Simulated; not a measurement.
# BaTiO3, HSE06: a self-consistent calculation at fixed positions

Program: an electronic-structure code (development build), plane waves with its own PAW datasets. The cell matches entry 9014074 of the Crystallography Open Database, at 1.037 times its volume per atom.

## Input

Lengths are in Å, energies in eV and positions fractional. Keys for the starting density, mixing and convergence are left out.

```yaml
crystal:
  lattice:
    - [4.05318957, 0.0, 0.0]
    - [0.01025368, 4.05317944, 0.0]
    - [0.01025368, 0.01023344, 4.0531592]
  atoms:
    - { symbol: Ba, position: [0.0, 0.0, 0.0], spin: 0.0 }
    - { symbol: Ti, position: [0.487, 0.487, 0.487], spin: 1.0 }
    - { symbol: O, position: [0.5092, 0.5092, 0.0189], spin: 0.0 }
    - { symbol: O, position: [0.0189, 0.5092, 0.5092], spin: 0.0 }
    - { symbol: O, position: [0.5092, 0.0189, 0.5092], spin: 0.0 }
kpoints:
  mp_grid: { grid: [3, 3, 3], shift: [0, 0, 0] }
magnetization:
  spin_polarized: true
scf:
  occupations: { method: fermi_dirac }
hamiltonian:
  pseudopotentials: { kind: paw }
  xc: hse06
basis:
  ecutwfc: 420
```

## Result

The hybrid ran on the mesh above. Its free energy and density were then corrected to a 5×5×5 mesh, by adding the change that a PBE run showed between the two meshes.

- Free energy: -10163.4571 eV per cell, -2032.6914 eV per atom (its zero depends on the PAW datasets)
- Valence electrons: 40
- k-points at the start of the run: 6
- Spin: collinear, with every site's spin moment under 0.01 μB

Electrons near each atom are the smooth valence density's integral over a sphere (radii in Å: Ba 1.40, Ti 1.40, O 0.95). The spheres may overlap, only waves up to 11 Å⁻¹ are summed, and the values aren't ionic charges.

| Atom | Electrons |
|---|---|
| Ba 1 | 7.40 |
| Ti 2 | 11.62 |
| O 3 | 5.73 |
| O 4 | 5.73 |
| O 5 | 5.73 |

Long-wave Fourier components of the smooth valence density, as its integral over the cell times exp(-iG·r), in electrons:

| h k l | d, Å | Re | Im |
|---|---|---|---|
| 1 0 0 | 4.053 | -8.49 | -0.74 |
| 0 0 1 | 4.053 | -8.49 | -0.74 |
| 0 1 0 | 4.053 | -8.49 | -0.74 |
| 1 0 1 | 2.870 | 5.57 | 2.21 |
| 1 1 0 | 2.870 | 5.57 | 2.21 |
| 0 1 1 | 2.870 | 5.57 | 2.21 |
| 0 1 -1 | 2.862 | 5.55 | 0.00 |
| 1 0 -1 | 2.862 | 5.55 | 0.00 |
| 1 -1 0 | 2.862 | 5.55 | 0.00 |
| 1 1 1 | 2.346 | 7.17 | -4.04 |
| 1 1 -1 | 2.338 | 7.25 | -1.35 |
| 1 -1 -1 | 2.338 | 7.25 | 1.35 |
| 1 -1 1 | 2.338 | 7.25 | -1.35 |
| 2 0 0 | 2.027 | 14.9 | -0.69 |

This state isn't known to be the ground state. A hybrid can settle in a wrong state on a partly filled d or f shell, so these values are doubtful.
